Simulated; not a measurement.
# Np2Ir4, PBE: a self-consistent calculation at fixed positions

Program: an electronic-structure code (development build), plane waves with its own PAW datasets. The cell matches entry 1537626 of the Crystallography Open Database, at 1.021 times its volume per atom.

## Input

Lengths are in Å, energies in eV and positions fractional. Keys for the starting density, mixing and convergence are left out.

```yaml
crystal:
  lattice:
    - [0.0, 3.78014356, 3.78014356]
    - [3.78014356, 0.0, 3.78014356]
    - [3.78014356, 3.78014356, 0.0]
  atoms:
    - { symbol: Np, position: [0.0, 0.0, 0.0], spin: 3.0 }
    - { symbol: Np, position: [0.25, 0.25, 0.25], spin: 3.0 }
    - { symbol: Ir, position: [0.625, 0.625, 0.625], spin: 1.0 }
    - { symbol: Ir, position: [0.125, 0.625, 0.625], spin: 1.0 }
    - { symbol: Ir, position: [0.625, 0.625, 0.125], spin: 1.0 }
    - { symbol: Ir, position: [0.625, 0.125, 0.625], spin: 1.0 }
kpoints:
  mp_grid: { grid: [4, 4, 4], shift: [0.0, 0.0, 0.0] }
magnetization:
  spin_polarized: true
scf:
  occupations: { method: fermi_dirac }
hamiltonian:
  pseudopotentials: { kind: paw }
  xc: pbe
basis:
  ecutwfc: 420
```

## Result

- Free energy: -76873.5885 eV per cell, -12812.2648 eV per atom (its zero depends on the PAW datasets)
- Energy extrapolated to zero smearing: -76873.3661 eV per cell
- Valence electrons: 98
- k-points at the start of the run: 8
- Spin: collinear
- Total spin moment of the cell: about 6.8 μB

Electrons near each atom are the smooth valence density's integral over a sphere (radii in Å: Np 1.40, Ir 1.40). The spheres may overlap, only waves up to 11 Å⁻¹ are summed, and the values aren't ionic charges. The spin moments are the program's own, from other spheres that don't overlap.

| Atom | Electrons | Spin moment, μB |
|---|---|---|
| Np 1 | 12.16 | 3.43 |
| Np 2 | 12.16 | 3.43 |
| Ir 3 | 16.17 | -0.20 |
| Ir 4 | 16.17 | -0.20 |
| Ir 5 | 16.17 | -0.20 |
| Ir 6 | 16.17 | -0.20 |

Long-wave Fourier components of the smooth valence density, as the integral over the cell of the density times exp(-iG·r), in electrons:

| h k l | d, Å | Re | Im |
|---|---|---|---|
| 0 1 0 | 4.365 | -8.63 | 8.63 |
| 1 0 0 | 4.365 | -8.63 | 8.63 |
| 1 1 1 | 4.365 | -8.63 | -8.63 |
| 0 0 1 | 4.365 | -8.63 | 8.63 |
| 1 2 1 | 2.673 | 10.7 | 0.00 |
| 1 -1 0 | 2.673 | 10.7 | 0.00 |
| 2 1 1 | 2.673 | 10.7 | 0.00 |
| 0 1 -1 | 2.673 | 10.7 | 0.00 |
| 1 0 -1 | 2.673 | 10.7 | 0.00 |
| 1 1 2 | 2.673 | 10.7 | 0.00 |
| 0 2 1 | 2.280 | 14.0 | 14.0 |
| 1 2 0 | 2.280 | 14.0 | 14.0 |
| 1 -1 1 | 2.280 | 14.0 | -14.0 |
| 1 -1 -1 | 2.280 | 14.0 | 14.0 |

This state isn't known to be the ground state. An open f shell has many self-consistent states, and a run often ends in a higher one.
